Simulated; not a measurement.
# SnCs2Ru6, a composed functional: a self-consistent calculation at fixed positions

Program: an electronic-structure code (development build), plane waves with its own PAW datasets. The cell is a known structure type with other elements put in, at an estimated volume. It was generated, and needn't be a real material.

## Input

Lengths are in Å, energies in eV and positions fractional. Keys for the starting density, mixing and convergence are left out.

```yaml
crystal:
  lattice:
    - [0.0, 4.635277, 4.635277]
    - [4.635277, 0.0, 4.635277]
    - [4.635277, 4.635277, 0.0]
  atoms:
    - { symbol: Sn, position: [0.0, 0.0, 0.0] }
    - { symbol: Cs, position: [0.25, 0.25, 0.25] }
    - { symbol: Cs, position: [0.75, 0.75, 0.75] }
    - { symbol: Ru, position: [0.755, 0.245, 0.245] }
    - { symbol: Ru, position: [0.245, 0.755, 0.245] }
    - { symbol: Ru, position: [0.245, 0.755, 0.755] }
    - { symbol: Ru, position: [0.755, 0.245, 0.755] }
    - { symbol: Ru, position: [0.245, 0.245, 0.755] }
    - { symbol: Ru, position: [0.755, 0.755, 0.245] }
kpoints:
  mp_grid: { grid: [2, 2, 2], shift: [0, 0, 0] }
magnetization:
  spin_polarized: false
scf:
  occupations: { method: fermi_dirac }
hamiltonian:
  pseudopotentials: { kind: paw }
  xc: { preset: r2scan0, exx: 0.252 }
basis:
  ecutwfc: 500
```

## Result

The hybrid ran on the mesh above. Its free energy and density were then corrected to a 4×4×4 mesh, by adding the change that an r2SCAN run showed between the two meshes.

- Free energy: -52719.8377 eV per cell, -5857.7597 eV per atom (its zero depends on the PAW datasets)
- Valence electrons: 128
- k-points at the start of the run: 3
- Spin: not polarised

Electrons near each atom are the smooth valence density's integral over a sphere (radii in Å: Sn 1.40, Cs 1.40, Ru 1.40). The spheres may overlap, only waves up to 11 Å⁻¹ are summed, and the values aren't ionic charges.

| Atom | Electrons |
|---|---|
| Sn 1 | 13.99 |
| Cs 2 | 6.75 |
| Cs 3 | 6.75 |
| Ru 4 | 15.03 |
| Ru 5 | 15.03 |
| Ru 6 | 15.03 |
| Ru 7 | 15.03 |
| Ru 8 | 15.03 |
| Ru 9 | 15.03 |

Long-wave Fourier components of the smooth valence density, as its integral over the cell times exp(-iG·r), in electrons:

| h k l | d, Å | Re | Im |
|---|---|---|---|
| 0 0 1 | 5.352 | 14.2 | 0.00 |
| 0 1 0 | 5.352 | 14.2 | 0.00 |
| 1 0 0 | 5.352 | 14.2 | 0.00 |
| 1 1 1 | 5.352 | 14.2 | 0.00 |
| 0 1 1 | 4.635 | 25.5 | 0.00 |
| 1 0 1 | 4.635 | 25.5 | 0.00 |
| 1 1 0 | 4.635 | 25.5 | 0.00 |
| 0 1 -1 | 3.278 | -4.96 | 0.00 |
| 1 0 -1 | 3.278 | -4.96 | 0.00 |
| 1 1 2 | 3.278 | -4.96 | 0.00 |
| 1 2 1 | 3.278 | -4.96 | 0.00 |
| 1 -1 0 | 3.278 | -4.96 | 0.00 |
| 2 1 1 | 3.278 | -4.96 | 0.00 |
| 0 1 2 | 2.795 | 6.89 | 0.00 |

This state isn't known to be the ground state.
